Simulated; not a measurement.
# Ba4Ti4O12, PBE: a self-consistent calculation at fixed positions

Program: an electronic-structure code (development build), plane waves with its own PAW datasets. The cell is strained, with displaced atoms. It was generated, and needn't be a real material.

## Input

Lengths are in Å, energies in eV and positions fractional. Keys for the starting density, mixing and convergence are left out.

```yaml
crystal:
  lattice:
    - [7.976571, -0.120727, -0.232728]
    - [-0.120727, 8.22544, 0.034649]
    - [-0.117045, 0.017426, 4.204415]
  atoms:
    - { symbol: Ba, position: [0.993848, 0.995667, 0.984777] }
    - { symbol: Ba, position: [0.006366, 0.503091, 0.992193] }
    - { symbol: Ba, position: [0.503063, 0.998328, 0.997229] }
    - { symbol: Ba, position: [0.488921, 0.495052, 0.990955] }
    - { symbol: Ti, position: [0.247868, 0.249819, 0.502261] }
    - { symbol: Ti, position: [0.24323, 0.745023, 0.50528] }
    - { symbol: Ti, position: [0.757199, 0.261833, 0.524102] }
    - { symbol: Ti, position: [0.752983, 0.750839, 0.508031] }
    - { symbol: O, position: [0.248908, 0.247458, 0.978356] }
    - { symbol: O, position: [0.2512, 0.747891, 0.999536] }
    - { symbol: O, position: [0.747543, 0.244008, 0.969946] }
    - { symbol: O, position: [0.757915, 0.750078, 0.994983] }
    - { symbol: O, position: [0.253842, 0.007627, 0.491556] }
    - { symbol: O, position: [0.259435, 0.494773, 0.503957] }
    - { symbol: O, position: [0.755966, 0.002941, 0.517492] }
    - { symbol: O, position: [0.753574, 0.50693, 0.517975] }
    - { symbol: O, position: [0.002823, 0.242686, 0.489631] }
    - { symbol: O, position: [0.003329, 0.758732, 0.509975] }
    - { symbol: O, position: [0.494537, 0.257445, 0.518081] }
    - { symbol: O, position: [0.500903, 0.75155, 0.518299] }
kpoints:
  mp_grid: { grid: [3, 3, 4], shift: [0.0, 0.5, 0.5] }
magnetization:
  spin_polarized: false
scf:
  occupations: { method: fermi_dirac }
  lower_state_search: "off"
hamiltonian:
  pseudopotentials: { kind: paw }
  xc: pbe
basis:
  ecutwfc: 420
```

## Result

- Free energy: -40636.8768 eV per cell, -2031.8438 eV per atom (its zero depends on the PAW datasets)
- Energy extrapolated to zero smearing: -40636.8766 eV per cell
- Valence electrons: 160
- k-points at the start of the run: 18
- Spin: not polarised

Electrons near each atom are the smooth valence density's integral over a sphere (radii in Å: Ba 1.40, Ti 1.40, O 0.95). The spheres may overlap, only waves up to 11 Å⁻¹ are summed, and the values aren't ionic charges.

| Atom | Electrons |
|---|---|
| Ba 1 | 7.42 |
| Ba 2 | 7.41 |
| Ba 3 | 7.39 |
| Ba 4 | 7.41 |
| Ti 5 | 11.60 |
| Ti 6 | 11.31 |
| Ti 7 | 11.43 |
| Ti 8 | 11.37 |
| O 9 | 5.65 |
| O 10 | 5.64 |
| O 11 | 5.66 |
| O 12 | 5.64 |
| O 13 | 5.64 |
| O 14 | 5.68 |
| O 15 | 5.64 |
| O 16 | 5.67 |
| O 17 | 5.69 |
| O 18 | 5.70 |
| O 19 | 5.66 |
| O 20 | 5.65 |

Long-wave Fourier components of the smooth valence density, as its integral over the cell times exp(-iG·r), in electrons:

| h k l | d, Å | Re | Im |
|---|---|---|---|
| 0 1 0 | 8.223 | -0.40 | -0.10 |
| 1 0 0 | 7.964 | 1.32 | -0.86 |
| 1 -1 0 | 5.807 | 1.96 | 0.22 |
| 1 1 0 | 5.638 | 0.11 | 1.78 |
| 0 0 1 | 4.199 | -34.1 | 7.60 |
| 0 2 0 | 4.111 | -34.0 | 0.53 |
| 2 0 0 | 3.982 | -34.1 | 2.41 |
| 1 0 -1 | 3.805 | 2.26 | 0.91 |
| 0 1 1 | 3.750 | 2.17 | 0.04 |
| 0 1 -1 | 3.729 | -0.82 | 0.94 |
| 1 -2 0 | 3.698 | 0.05 | 1.02 |
| 1 0 1 | 3.630 | -3.63 | -0.54 |
| 2 -1 0 | 3.626 | 0.33 | -0.78 |
| 1 2 0 | 3.610 | -2.46 | -0.55 |

This state isn't known to be the ground state.
